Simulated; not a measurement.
# Se4As4Sb4, r2SCAN: a self-consistent calculation at fixed positions

Program: an electronic-structure code (development build), plane waves with its own PAW datasets. The cell is disordered. It was generated, and needn't be a real material.

## Input

Lengths are in Å, energies in eV and positions fractional. Keys for the starting density, mixing and convergence are left out.

```yaml
crystal:
  lattice:
    - [7.491759, -0.488324, 1.403474]
    - [-0.396805, 7.06763, 0.209002]
    - [1.50317, 0.159614, 6.572668]
  atoms:
    - { symbol: Se, position: [0.732373, 0.779369, 0.792807] }
    - { symbol: Se, position: [0.542706, 0.030836, 0.121179] }
    - { symbol: Se, position: [0.325611, 0.790609, 0.909001] }
    - { symbol: Se, position: [0.079624, 0.300975, 0.235046] }
    - { symbol: As, position: [0.660078, 0.275834, 0.407221] }
    - { symbol: As, position: [0.371286, 0.391254, 0.799323] }
    - { symbol: As, position: [0.256364, 0.148809, 0.511415] }
    - { symbol: As, position: [0.963622, 0.056019, 0.94497] }
    - { symbol: Sb, position: [0.02098, 0.880846, 0.333328] }
    - { symbol: Sb, position: [0.91277, 0.582619, 0.045594] }
    - { symbol: Sb, position: [0.147177, 0.552919, 0.553005] }
    - { symbol: Sb, position: [0.578592, 0.724782, 0.439454] }
kpoints:
  mp_grid: { grid: [3, 3, 3], shift: [0.0, 0.0, 0.5] }
magnetization:
  spin_polarized: false
scf:
  occupations: { method: gaussian, width: 0.1681 }
  lower_state_search: "off"
hamiltonian:
  pseudopotentials: { kind: paw }
  xc: r2scan
basis:
  ecutwfc: 500
```

## Result

- Free energy: -67361.4199 eV per cell, -5613.4517 eV per atom (its zero depends on the PAW datasets)
- Energy extrapolated to zero smearing: -67361.3646 eV per cell
- Valence electrons: 184
- k-points at the start of the run: 14
- Spin: not polarised

Electrons near each atom are the smooth valence density's integral over a sphere (radii in Å: Se 1.40, As 1.40, Sb 1.40). The spheres may overlap, only waves up to 11 Å⁻¹ are summed, and the values aren't ionic charges.

| Atom | Electrons |
|---|---|
| Se 1 | 14.83 |
| Se 2 | 14.73 |
| Se 3 | 14.79 |
| Se 4 | 14.85 |
| As 5 | 13.64 |
| As 6 | 13.64 |
| As 7 | 13.71 |
| As 8 | 13.61 |
| Sb 9 | 12.91 |
| Sb 10 | 12.90 |
| Sb 11 | 12.92 |
| Sb 12 | 12.86 |

Long-wave Fourier components of the smooth valence density, as its integral over the cell times exp(-iG·r), in electrons:

| h k l | d, Å | Re | Im |
|---|---|---|---|
| 0 1 0 | 7.006 | 7.93 | 7.03 |
| 1 0 0 | 6.943 | 7.08 | -9.66 |
| 0 0 1 | 6.166 | 1.71 | -7.00 |
| 1 0 1 | 5.956 | 18.6 | -5.67 |
| 1 -1 0 | 5.320 | 11.5 | 10.2 |
| 0 1 1 | 4.858 | -6.63 | 0.72 |
| 1 1 0 | 4.617 | -20.1 | 4.14 |
| 1 -1 1 | 4.609 | -20.4 | 29.3 |
| 1 1 1 | 4.470 | -12.0 | 1.42 |
| 0 1 -1 | 4.429 | 32.3 | 23.7 |
| 1 0 -1 | 3.895 | -1.66 | 21.9 |
| 2 0 1 | 3.738 | -14.5 | 7.95 |
| 1 -1 -1 | 3.623 | -3.22 | -13.8 |
| 0 2 0 | 3.503 | -18.9 | 1.49 |

This state isn't known to be the ground state.
